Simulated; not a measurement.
# Au4Pb2P4, r2SCAN with spin-orbit coupling: a self-consistent calculation at fixed positions

Program: an electronic-structure code (development build), plane waves with its own PAW datasets. The cell is strained, with displaced atoms. It was generated, and needn't be a real material.

## Input

Lengths are in Å, energies in eV and positions fractional. Keys for the starting density, mixing and convergence are left out.

```yaml
crystal:
  lattice:
    - [3.231052, 0.005248, 0.00495]
    - [1.606306, -5.631702, 0.030001]
    - [-0.017158, 0.05431, -11.194905]
  atoms:
    - { symbol: Au, position: [0.21738, 0.550669, 0.751259] }
    - { symbol: Au, position: [0.774857, 0.448007, 0.250823] }
    - { symbol: Au, position: [0.993557, 0.009906, 0.99894] }
    - { symbol: Au, position: [0.998935, 0.001512, 0.500892] }
    - { symbol: Pb, position: [0.484114, 0.051508, 0.751127] }
    - { symbol: Pb, position: [0.526337, 0.956215, 0.247946] }
    - { symbol: P, position: [0.190419, 0.592971, 0.954534] }
    - { symbol: P, position: [0.804147, 0.40039, 0.456649] }
    - { symbol: P, position: [0.79981, 0.402984, 0.039424] }
    - { symbol: P, position: [0.198146, 0.595161, 0.545772] }
kpoints:
  mp_grid: { grid: [6, 3, 2], shift: [0.5, 0.5, 0.5] }
magnetization:
  noncollinear: true
  spin_orbit: true
scf:
  occupations: { method: methfessel_paxton, width: 0.2904 }
hamiltonian:
  pseudopotentials: { kind: paw_fr }
  xc: r2scan
basis:
  ecutwfc: 500
```

## Result

- Free energy: -79366.4251 eV per cell, -7936.6425 eV per atom (its zero depends on the PAW datasets)
- Energy extrapolated to zero smearing: -79366.4205 eV per cell
- Valence electrons: 124
- k-points at the start of the run: 18
- Spin: spinor wavefunctions, with every site's spin moment under 0.01 μB

Electrons near each atom are the smooth valence density's integral over a sphere (radii in Å: Au 1.40, Pb 1.40, P 1.39). The spheres may overlap, only waves up to 11 Å⁻¹ are summed, and the values aren't ionic charges.

| Atom | Electrons |
|---|---|
| Au 1 | 18.09 |
| Au 2 | 18.01 |
| Au 3 | 18.03 |
| Au 4 | 18.01 |
| Pb 5 | 12.02 |
| Pb 6 | 12.01 |
| P 7 | 5.14 |
| P 8 | 5.13 |
| P 9 | 5.19 |
| P 10 | 5.10 |

Long-wave Fourier components of the smooth valence density, as its integral over the cell times exp(-iG·r), in electrons:

| h k l | d, Å | Re | Im |
|---|---|---|---|
| 0 0 1 | 11.194 | 0.34 | 0.46 |
| 0 1 0 | 5.634 | 11.3 | -2.00 |
| 0 0 2 | 5.597 | -10.2 | 0.48 |
| 0 1 -1 | 5.053 | 5.73 | -0.59 |
| 0 1 1 | 5.013 | -5.59 | -0.93 |
| 0 1 -2 | 3.990 | 29.6 | -0.14 |
| 0 1 2 | 3.952 | 29.9 | -1.18 |
| 0 0 3 | 3.732 | -0.52 | 0.78 |
| 0 1 -3 | 3.125 | -0.57 | -1.24 |
| 1 0 0 | 3.109 | 15.6 | 1.21 |
| 1 1 0 | 3.103 | 14.3 | 0.71 |
| 0 1 3 | 3.097 | -0.36 | -0.50 |
| 1 0 -1 | 2.995 | -26.8 | -0.38 |
| 1 0 1 | 2.995 | 26.6 | 0.99 |

This state isn't known to be the ground state.
